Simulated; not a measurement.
# Cu2Ru2S4, r2SCAN: a self-consistent calculation at fixed positions

Program: an electronic-structure code (development build), plane waves with its own PAW datasets. The cell is a known structure type with other elements put in, at an estimated volume. It was generated, and needn't be a real material.

## Input

Lengths are in Å, energies in eV and positions fractional. Keys for the starting density, mixing and convergence are left out.

```yaml
crystal:
  lattice:
    - [5.33951533, 0.0, 0.0]
    - [0.0, 5.33951533, 0.0]
    - [0.0, 0.0, 5.26251329]
  atoms:
    - { symbol: Cu, position: [0.0, 0.0, 0.0], spin: 1.0 }
    - { symbol: Cu, position: [0.5, 0.5, 0.0], spin: -1.0 }
    - { symbol: Ru, position: [0.5, 0.0, 0.5], spin: 2.0 }
    - { symbol: Ru, position: [0.0, 0.5, 0.5], spin: -2.0 }
    - { symbol: S, position: [0.25, 0.25, 0.19] }
    - { symbol: S, position: [0.25, 0.75, 0.81] }
    - { symbol: S, position: [0.75, 0.75, 0.19] }
    - { symbol: S, position: [0.75, 0.25, 0.81] }
kpoints:
  mp_grid: { grid: [4, 4, 4], shift: [0.0, 0.0, 0.0] }
magnetization:
  spin_polarized: true
scf:
  occupations: { method: methfessel_paxton, width: 0.0693 }
hamiltonian:
  pseudopotentials: { kind: paw }
  xc: r2scan
basis:
  ecutwfc: 500
```

## Result

- Free energy: -28666.4868 eV per cell, -3583.3108 eV per atom (its zero depends on the PAW datasets)
- Energy extrapolated to zero smearing: -28666.4871 eV per cell
- Valence electrons: 94
- k-points at the start of the run: 27
- Spin: collinear
- Total spin moment of the cell: about 0.0 μB

Electrons near each atom are the smooth valence density's integral over a sphere (radii in Å: Cu 1.40, Ru 1.40, S 1.32). The spheres may overlap, only waves up to 11 Å⁻¹ are summed, and the values aren't ionic charges. The spin moments are the program's own, from other spheres that don't overlap.

| Atom | Electrons | Spin moment, μB |
|---|---|---|
| Cu 1 | 19.40 | 0.00 |
| Cu 2 | 19.40 | 0.00 |
| Ru 3 | 14.82 | 1.27 |
| Ru 4 | 14.82 | -1.27 |
| S 5 | 5.56 | 0.00 |
| S 6 | 5.56 | 0.00 |
| S 7 | 5.56 | 0.00 |
| S 8 | 5.56 | 0.00 |

Long-wave Fourier components of the smooth valence density, as its integral over the cell times exp(-iG·r), in electrons:

| h k l | d, Å | Re | Im |
|---|---|---|---|
| 0 0 1 | 5.263 | 14.5 | 0.00 |
| 1 1 0 | 3.776 | 8.98 | 0.00 |
| 1 -1 0 | 3.776 | 8.98 | 0.00 |
| 1 1 1 | 3.068 | 48.9 | 10.1 |
| 1 1 -1 | 3.068 | 48.9 | -10.1 |
| 1 -1 1 | 3.068 | 48.9 | -10.1 |
| 1 -1 -1 | 3.068 | 48.9 | 10.1 |
| 0 2 0 | 2.670 | 36.4 | 0.00 |
| 2 0 0 | 2.670 | 36.4 | 0.00 |
| 0 0 2 | 2.631 | 38.4 | 0.00 |
| 0 2 1 | 2.381 | 8.42 | 0.00 |
| 0 2 -1 | 2.381 | 8.42 | 0.00 |
| 2 0 1 | 2.381 | 8.42 | 0.00 |
| 2 0 -1 | 2.381 | 8.42 | 0.00 |

This state isn't known to be the ground state.
